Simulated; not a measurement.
# F8Zn2Sr2, r2SCAN: a self-consistent calculation at fixed positions

Program: an electronic-structure code (development build), plane waves with its own PAW datasets. The cell is a crystal's, with a point defect. It was generated, and needn't be a real material. It carries a charge of +1 e.

## Input

Lengths are in Å, energies in eV and positions fractional. Keys for the starting density, mixing and convergence are left out.

```yaml
crystal:
  lattice:
    - [-0.021446, 5.626009, -0.006468]
    - [5.690755, -0.021446, 0.023559]
    - [2.80945, 2.809201, -5.940233]
  atoms:
    - { symbol: F, position: [0.210435, 0.348778, 0.833589] }
    - { symbol: Zn, position: [0.087267, 0.20445, 0.33274] }
    - { symbol: F, position: [0.957254, 0.832271, 0.842826] }
    - { symbol: F, position: [0.602464, 0.476823, 0.333312] }
    - { symbol: F, position: [0.540502, 0.948608, 0.634654] }
    - { symbol: F, position: [0.689401, 0.082997, 0.156829] }
    - { symbol: F, position: [0.83761, 0.401291, 0.676131] }
    - { symbol: F, position: [0.154419, 0.765945, 0.169156] }
    - { symbol: F, position: [0.996521, 0.982302, 0.011001] }
    - { symbol: Zn, position: [0.752963, 0.236002, 0.492625] }
    - { symbol: Sr, position: [0.485496, 0.476808, 0.011402] }
    - { symbol: Sr, position: [0.254733, 0.75517, 0.489799] }
kpoints:
  mp_grid: { grid: [4, 4, 3], shift: [0.0, 0.0, 0.0] }
magnetization:
  spin_polarized: false
scf:
  occupations: { method: fermi_dirac }
  lower_state_search: "off"
hamiltonian:
  pseudopotentials: { kind: paw }
  xc: r2scan
total_charge: 1
basis:
  ecutwfc: 500
```

## Result

- Free energy: -20240.1782 eV per cell, -1686.6815 eV per atom (its zero depends on the PAW datasets)
- Energy extrapolated to zero smearing: -20240.0286 eV per cell
- Valence electrons: 99
- k-points at the start of the run: 26
- Spin: not polarised

Electrons near each atom are the smooth valence density's integral over a sphere (radii in Å: F 0.96, Zn 1.40, Sr 1.40). The spheres may overlap, only waves up to 11 Å⁻¹ are summed, and the values aren't ionic charges.

| Atom | Electrons |
|---|---|
| F 1 | 6.59 |
| Zn 2 | 11.68 |
| F 3 | 6.52 |
| F 4 | 6.72 |
| F 5 | 6.78 |
| F 6 | 6.56 |
| F 7 | 6.67 |
| F 8 | 6.57 |
| F 9 | 6.33 |
| Zn 10 | 12.79 |
| Sr 11 | 7.97 |
| Sr 12 | 7.95 |

Long-wave Fourier components of the smooth valence density, as the integral over the cell of the density times exp(-iG·r), in electrons:

| h k l | d, Å | Re | Im |
|---|---|---|---|
| 0 0 1 | 5.949 | -6.26 | -5.99 |
| 0 1 0 | 5.150 | 3.28 | -12.4 |
| 0 1 1 | 5.117 | -3.18 | 7.31 |
| 1 0 1 | 5.090 | 1.83 | -7.22 |
| 1 0 0 | 5.082 | 9.00 | 4.51 |
| 1 -1 0 | 4.016 | -4.29 | 3.43 |
| 1 1 1 | 3.986 | -4.11 | 2.67 |
| 1 -1 1 | 3.340 | 24.8 | -7.04 |
| 1 1 0 | 3.318 | 23.5 | 0.71 |
| 1 -1 -1 | 3.317 | 23.6 | -0.16 |
| 1 1 2 | 3.305 | 27.9 | 3.99 |
| 0 1 -1 | 3.266 | 6.27 | 12.4 |
| 1 0 2 | 3.245 | 4.50 | 14.4 |
| 0 1 2 | 3.241 | 12.4 | -8.42 |

This state isn't known to be the ground state.
